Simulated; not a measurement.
# Ag2P4Ce2, a composed functional: a self-consistent calculation at fixed positions

Program: an electronic-structure code (development build), plane waves with its own PAW datasets. The cell is a known structure type with other elements put in, at an estimated volume. It was generated, and needn't be a real material.

## Input

Lengths are in Å, energies in eV and positions fractional. Keys for the starting density, mixing and convergence are left out.

```yaml
crystal:
  lattice:
    - [3.923105, 0.0, 0.0]
    - [0.0, 3.923105, 0.0]
    - [0.0, 0.0, 10.127127]
  atoms:
    - { symbol: Ag, position: [0.75, 0.25, 0.0] }
    - { symbol: Ag, position: [0.25, 0.75, 0.0] }
    - { symbol: P, position: [0.25, 0.25, 0.1747] }
    - { symbol: P, position: [0.75, 0.75, 0.8253] }
    - { symbol: Ce, position: [0.25, 0.25, 0.7293] }
    - { symbol: Ce, position: [0.75, 0.75, 0.2707] }
    - { symbol: P, position: [0.75, 0.25, 0.5] }
    - { symbol: P, position: [0.25, 0.75, 0.5] }
kpoints:
  mp_grid: { grid: [5, 5, 2], shift: [0.5, 0.5, 0.5] }
magnetization:
  spin_polarized: false
scf:
  occupations: { method: fermi_dirac, width: 0.0931 }
  lower_state_search: "off"
hamiltonian:
  pseudopotentials: { kind: paw }
  xc: { exchange: { slater: 0.24, rpw86: 0.76 }, correlation: pbesol }
basis:
  ecutwfc: 420
```

## Result

- Free energy: -31358.4138 eV per cell, -3919.8017 eV per atom (its zero depends on the PAW datasets)
- Energy extrapolated to zero smearing: -31358.2596 eV per cell
- Valence electrons: 82
- k-points at the start of the run: 6
- Spin: not polarised

Electrons near each atom are the smooth valence density's integral over a sphere (radii in Å: Ag 1.40, P 1.39, Ce 1.40). The spheres may overlap, only waves up to 11 Å⁻¹ are summed, and the values aren't ionic charges.

| Atom | Electrons |
|---|---|
| Ag 1 | 18.29 |
| Ag 2 | 18.29 |
| P 3 | 4.65 |
| P 4 | 4.65 |
| Ce 5 | 9.35 |
| Ce 6 | 9.35 |
| P 7 | 4.34 |
| P 8 | 4.34 |

Long-wave Fourier components of the smooth valence density, as its integral over the cell times exp(-iG·r), in electrons:

| h k l | d, Å | Re | Im |
|---|---|---|---|
| 0 0 1 | 10.127 | 28.6 | 0.00 |
| 0 0 2 | 5.064 | 19.3 | 0.00 |
| 0 1 1 | 3.658 | 7.44 | 0.00 |
| 0 1 -1 | 3.658 | -7.44 | 0.00 |
| 1 0 1 | 3.658 | 7.44 | 0.00 |
| 1 0 -1 | 3.658 | -7.44 | 0.00 |
| 0 0 3 | 3.376 | 22.6 | 0.00 |
| 0 1 2 | 3.101 | -5.63 | 0.00 |
| 0 1 -2 | 3.101 | 5.63 | 0.00 |
| 1 0 2 | 3.101 | -5.63 | 0.00 |
| 1 0 -2 | 3.101 | 5.63 | 0.00 |
| 1 1 0 | 2.774 | 16.0 | 0.00 |
| 1 -1 0 | 2.774 | -16.0 | 0.00 |
| 1 1 1 | 2.675 | 20.1 | 0.00 |

This state isn't known to be the ground state.
